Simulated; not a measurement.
# Yb2TbMoO6, a composed functional: a self-consistent calculation at fixed positions

Program: an electronic-structure code (development build), plane waves with its own PAW datasets. The cell is a known structure type with other elements put in, at an estimated volume. It was generated, and needn't be a real material.

## Input

Lengths are in Å, energies in eV and positions fractional. Keys for the starting density, mixing and convergence are left out.

```yaml
crystal:
  lattice:
    - [0.0, 3.989611, 3.989611]
    - [3.989611, 0.0, 3.989611]
    - [3.989611, 3.989611, 0.0]
  atoms:
    - { symbol: Yb, position: [0.25, 0.25, 0.25] }
    - { symbol: Yb, position: [0.75, 0.75, 0.75] }
    - { symbol: Tb, position: [0.0, 0.0, 0.0] }
    - { symbol: Mo, position: [0.5, 0.5, 0.5] }
    - { symbol: O, position: [0.72814, 0.27186, 0.27186] }
    - { symbol: O, position: [0.27186, 0.72814, 0.27186] }
    - { symbol: O, position: [0.27186, 0.72814, 0.72814] }
    - { symbol: O, position: [0.72814, 0.27186, 0.72814] }
    - { symbol: O, position: [0.27186, 0.27186, 0.72814] }
    - { symbol: O, position: [0.72814, 0.72814, 0.27186] }
kpoints:
  mp_grid: { grid: [4, 4, 4], shift: [0.0, 0.0, 0.0] }
magnetization:
  spin_polarized: false
scf:
  occupations: { method: fermi_dirac, width: 0.0127 }
  lower_state_search: "off"
hamiltonian:
  pseudopotentials: { kind: paw }
  xc:
    exchange: { pbe: { weight: 1.0, kappa: 1.026, mu: 0.196 } }
    correlation: pbe
basis:
  ecutwfc: 420
```

## Result

- Free energy: -45797.0412 eV per cell, -4579.7041 eV per atom (its zero depends on the PAW datasets)
- Energy extrapolated to zero smearing: -45797.0242 eV per cell
- Valence electrons: 117
- k-points at the start of the run: 8
- Spin: not polarised

Electrons near each atom are the smooth valence density's integral over a sphere (radii in Å: Yb 1.40, Tb 1.40, Mo 1.40, O 0.95). The spheres may overlap, only waves up to 11 Å⁻¹ are summed, and the values aren't ionic charges.

| Atom | Electrons |
|---|---|
| Yb 1 | 21.93 |
| Yb 2 | 21.93 |
| Tb 3 | 17.48 |
| Mo 4 | 15.15 |
| O 5 | 5.83 |
| O 6 | 5.83 |
| O 7 | 5.83 |
| O 8 | 5.83 |
| O 9 | 5.83 |
| O 10 | 5.83 |

Long-wave Fourier components of the smooth valence density, as its integral over the cell times exp(-iG·r), in electrons:

| h k l | d, Å | Re | Im |
|---|---|---|---|
| 0 0 1 | 4.607 | 0.18 | 0.00 |
| 0 1 0 | 4.607 | 0.18 | 0.00 |
| 1 0 0 | 4.607 | 0.18 | 0.00 |
| 1 1 1 | 4.607 | 0.18 | 0.00 |
| 0 1 1 | 3.990 | -3.41 | 0.00 |
| 1 0 1 | 3.990 | -3.41 | 0.00 |
| 1 1 0 | 3.990 | -3.41 | 0.00 |
| 0 1 -1 | 2.821 | 42.0 | 0.00 |
| 1 0 -1 | 2.821 | 42.0 | 0.00 |
| 1 1 2 | 2.821 | 42.0 | 0.00 |
| 1 -1 0 | 2.821 | 42.0 | 0.00 |
| 1 2 1 | 2.821 | 42.0 | 0.00 |
| 2 1 1 | 2.821 | 42.0 | 0.00 |
| 0 2 1 | 2.406 | 4.69 | 0.00 |

This state isn't known to be the ground state.
